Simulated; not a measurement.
# Al2Ag9, PBE: a self-consistent calculation at fixed positions

Program: an electronic-structure code (development build), plane waves with its own PAW datasets. The system is an isolated atom, molecule or cluster in a periodic box.

## Input

Lengths are in Å, energies in eV and positions fractional. Keys for the starting density, mixing and convergence are left out.

```yaml
crystal:
  lattice:
    - [13.529424, 0.0, 0.0]
    - [0.0, 14.372091, 0.0]
    - [0.0, 0.0, 14.226384]
  atoms:
    - { symbol: Al, position: [0.525752032, 0.347445096, 0.56548667] }
    - { symbol: Ag, position: [0.53488076, 0.4940188, 0.504623797] }
    - { symbol: Ag, position: [0.366243975, 0.340358142, 0.520299029] }
    - { symbol: Ag, position: [0.480427154, 0.410203332, 0.700296443] }
    - { symbol: Ag, position: [0.684857398, 0.361222644, 0.605429617] }
    - { symbol: Ag, position: [0.567162612, 0.296665095, 0.423105774] }
    - { symbol: Ag, position: [0.452322478, 0.459452715, 0.299703557] }
    - { symbol: Ag, position: [0.315142602, 0.557179691, 0.450785889] }
    - { symbol: Ag, position: [0.619582134, 0.600632163, 0.327595655] }
    - { symbol: Ag, position: [0.49202681, 0.703334905, 0.482930557] }
    - { symbol: Al, position: [0.472259005, 0.577466714, 0.392135539] }
kpoints:
  mp_grid: { grid: [1, 1, 1], shift: [0.0, 0.0, 0.0] }
magnetization:
  spin_polarized: false
scf:
  occupations: { method: fermi_dirac }
  lower_state_search: "off"
hamiltonian:
  pseudopotentials: { kind: paw }
  xc: pbe
basis:
  ecutwfc: 420
```

## Result

- Free energy: -69375.2457 eV per cell, -6306.8405 eV per atom (its zero depends on the PAW datasets)
- Energy extrapolated to zero smearing: -69375.1417 eV per cell
- Valence electrons: 177
- k-points at the start of the run: 1
- Spin: not polarised

Electrons near each atom are the smooth valence density's integral over a sphere (radii in Å: Al 1.40, Ag 1.40). The spheres may overlap, only waves up to 11 Å⁻¹ are summed, and the values aren't ionic charges.

| Atom | Electrons |
|---|---|
| Al 1 | 3.23 |
| Ag 2 | 18.27 |
| Ag 3 | 18.00 |
| Ag 4 | 18.03 |
| Ag 5 | 18.02 |
| Ag 6 | 18.02 |
| Ag 7 | 18.05 |
| Ag 8 | 17.98 |
| Ag 9 | 18.03 |
| Ag 10 | 18.01 |
| Al 11 | 3.40 |

Long-wave Fourier components of the smooth valence density, as its integral over the cell times exp(-iG·r), in electrons:

| h k l | d, Å | Re | Im |
|---|---|---|---|
| 0 1 0 | 14.372 | -122 | -28.7 |
| 0 0 1 | 14.226 | -129 | -19.0 |
| 1 0 0 | 13.529 | -136 | 1.72 |
| 0 1 1 | 10.111 | 106 | 34.6 |
| 0 1 -1 | 10.111 | 61.2 | 4.12 |
| 1 1 0 | 9.851 | 98.4 | 23.1 |
| 1 -1 0 | 9.851 | 86.3 | -16.0 |
| 1 0 1 | 9.804 | 93.8 | 20.0 |
| 1 0 -1 | 9.804 | 99.6 | -14.0 |
| 1 1 1 | 8.099 | -77.5 | -21.0 |
| 1 1 -1 | 8.099 | -59.1 | -11.9 |
| 1 -1 1 | 8.099 | -35.3 | -14.3 |
| 1 -1 -1 | 8.099 | -70.3 | 25.3 |
| 0 2 0 | 7.186 | 19.7 | 30.7 |

This state isn't known to be the ground state.
